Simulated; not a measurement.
# Tb2Sb2, r2SCAN: a self-consistent calculation at fixed positions

Program: an electronic-structure code (development build), plane waves with its own PAW datasets. The cell is a known structure type with other elements put in, at an estimated volume. It was generated, and needn't be a real material.

## Input

Lengths are in Å, energies in eV and positions fractional. Keys for the starting density, mixing and convergence are left out.

```yaml
crystal:
  lattice:
    - [6.25925724, 3.12962862, 3.12962862]
    - [3.12962862, 6.25925724, 3.12962862]
    - [3.12962862, 3.12962862, 6.25925724]
  atoms:
    - { symbol: Tb, position: [0.0, 0.0, 0.0], spin: 6.0 }
    - { symbol: Tb, position: [0.5, 0.5, 0.5], spin: -6.0 }
    - { symbol: Sb, position: [0.25, 0.25, 0.25] }
    - { symbol: Sb, position: [0.75, 0.75, 0.75] }
kpoints:
  mp_grid: { grid: [5, 5, 5], shift: [0.0, 0.0, 0.0] }
magnetization:
  spin_polarized: true
scf:
  occupations: { method: fermi_dirac }
hamiltonian:
  pseudopotentials: { kind: paw }
  xc: r2scan
basis:
  ecutwfc: 500
```

## Result

- Free energy: -32917.6143 eV per cell, -8229.4036 eV per atom (its zero depends on the PAW datasets)
- Energy extrapolated to zero smearing: -32917.5996 eV per cell
- Valence electrons: 68
- k-points at the start of the run: 19
- Spin: collinear
- Total spin moment of the cell: about 0.0 μB

Electrons near each atom are the smooth valence density's integral over a sphere (radii in Å: Tb 1.40, Sb 1.40). The spheres may overlap, only waves up to 11 Å⁻¹ are summed, and the values aren't ionic charges. The spin moments are the program's own, from other spheres that don't overlap.

| Atom | Electrons | Spin moment, μB |
|---|---|---|
| Tb 1 | 16.64 | 5.98 |
| Tb 2 | 16.64 | -5.98 |
| Sb 3 | 13.34 | 0.00 |
| Sb 4 | 13.34 | 0.00 |

Long-wave Fourier components of the smooth valence density, as its integral over the cell times exp(-iG·r), in electrons:

| h k l | d, Å | Re | Im |
|---|---|---|---|
| 0 1 1 | 3.614 | 5.40 | 0.00 |
| 1 0 1 | 3.614 | 5.40 | 0.00 |
| 1 1 0 | 3.614 | 5.40 | 0.00 |
| 2 2 2 | 3.614 | 5.40 | 0.00 |
| 1 1 2 | 3.130 | 42.1 | 0.00 |
| 1 2 1 | 3.130 | 42.1 | 0.00 |
| 2 1 1 | 3.130 | 42.1 | 0.00 |
| 2 3 3 | 2.213 | 30.4 | 0.00 |
| 0 1 -1 | 2.213 | 30.4 | 0.00 |
| 1 0 -1 | 2.213 | 30.4 | 0.00 |
| 1 -1 0 | 2.213 | 30.4 | 0.00 |
| 3 2 3 | 2.213 | 30.4 | 0.00 |
| 3 3 2 | 2.213 | 30.4 | 0.00 |
| 1 2 3 | 1.887 | 3.41 | 0.00 |

This state isn't known to be the ground state. An open f shell has many self-consistent states, and a run often ends in a higher one.
